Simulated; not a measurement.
# Rb2I6Pt, a composed functional: a self-consistent calculation at fixed positions

Program: an electronic-structure code (development build), plane waves with its own PAW datasets. The cell is strained, with displaced atoms. It was generated, and needn't be a real material.

## Input

Lengths are in Å, energies in eV and positions fractional. Keys for the starting density, mixing and convergence are left out.

```yaml
crystal:
  lattice:
    - [0.002233, 5.552298, 5.550698]
    - [5.544386, 0.001455, 5.551476]
    - [5.546312, 5.555001, -0.00047]
  atoms:
    - { symbol: Rb, position: [0.222017, 0.31109, 0.234927] }
    - { symbol: Rb, position: [0.747208, 0.757883, 0.712084] }
    - { symbol: I, position: [0.192887, 0.241375, 0.799183] }
    - { symbol: I, position: [0.741362, 0.723487, 0.296819] }
    - { symbol: I, position: [0.766901, 0.246731, 0.241579] }
    - { symbol: I, position: [0.30715, 0.720162, 0.812521] }
    - { symbol: I, position: [0.199393, 0.740984, 0.268567] }
    - { symbol: I, position: [0.773388, 0.228215, 0.77362] }
    - { symbol: Pt, position: [0.993678, 0.027469, 0.001154] }
kpoints:
  mp_grid: { grid: [2, 2, 2], shift: [0, 0, 0] }
magnetization:
  spin_polarized: false
scf:
  occupations: { method: gaussian, width: 0.022 }
hamiltonian:
  pseudopotentials: { kind: paw }
  xc: { exchange: pbe, correlation: pbe, exx: { coeff: 0.085 } }
basis:
  ecutwfc: 420
```

## Result

The hybrid ran on the mesh above. Its free energy and density were then corrected to a 3×3×3 mesh, by adding the change that a PBE run showed between the two meshes.

- Free energy: -64148.7973 eV per cell, -7127.6441 eV per atom (its zero depends on the PAW datasets)
- Valence electrons: 138
- k-points at the start of the run: 8
- Spin: not polarised

Electrons near each atom are the smooth valence density's integral over a sphere (radii in Å: Rb 1.40, I 1.40, Pt 1.40). The spheres may overlap, only waves up to 11 Å⁻¹ are summed, and the values aren't ionic charges.

| Atom | Electrons |
|---|---|
| Rb 1 | 7.47 |
| Rb 2 | 7.47 |
| I 3 | 15.35 |
| I 4 | 15.09 |
| I 5 | 15.14 |
| I 6 | 15.11 |
| I 7 | 15.15 |
| I 8 | 15.19 |
| Pt 9 | 17.30 |

Long-wave Fourier components of the smooth valence density, as the integral over the cell of the density times exp(-iG·r), in electrons:

| h k l | d, Å | Re | Im |
|---|---|---|---|
| 0 0 1 | 6.410 | 22.0 | -1.64 |
| 1 1 1 | 6.409 | 34.4 | -3.98 |
| 0 1 0 | 6.407 | 10.3 | -2.33 |
| 1 0 0 | 6.406 | 24.6 | 3.14 |
| 1 0 1 | 5.553 | 27.2 | -15.0 |
| 1 1 0 | 5.551 | 30.4 | -7.91 |
| 0 1 1 | 5.544 | 30.0 | -6.67 |
| 0 1 -1 | 3.926 | -1.02 | -15.5 |
| 2 1 1 | 3.925 | -2.02 | -19.4 |
| 1 1 2 | 3.925 | 3.51 | 5.25 |
| 1 2 1 | 3.923 | -1.61 | -0.75 |
| 1 0 -1 | 3.923 | 1.50 | -5.28 |
| 1 -1 0 | 3.922 | 0.33 | 16.6 |
| 1 0 2 | 3.349 | 14.0 | -3.70 |

This state isn't known to be the ground state.
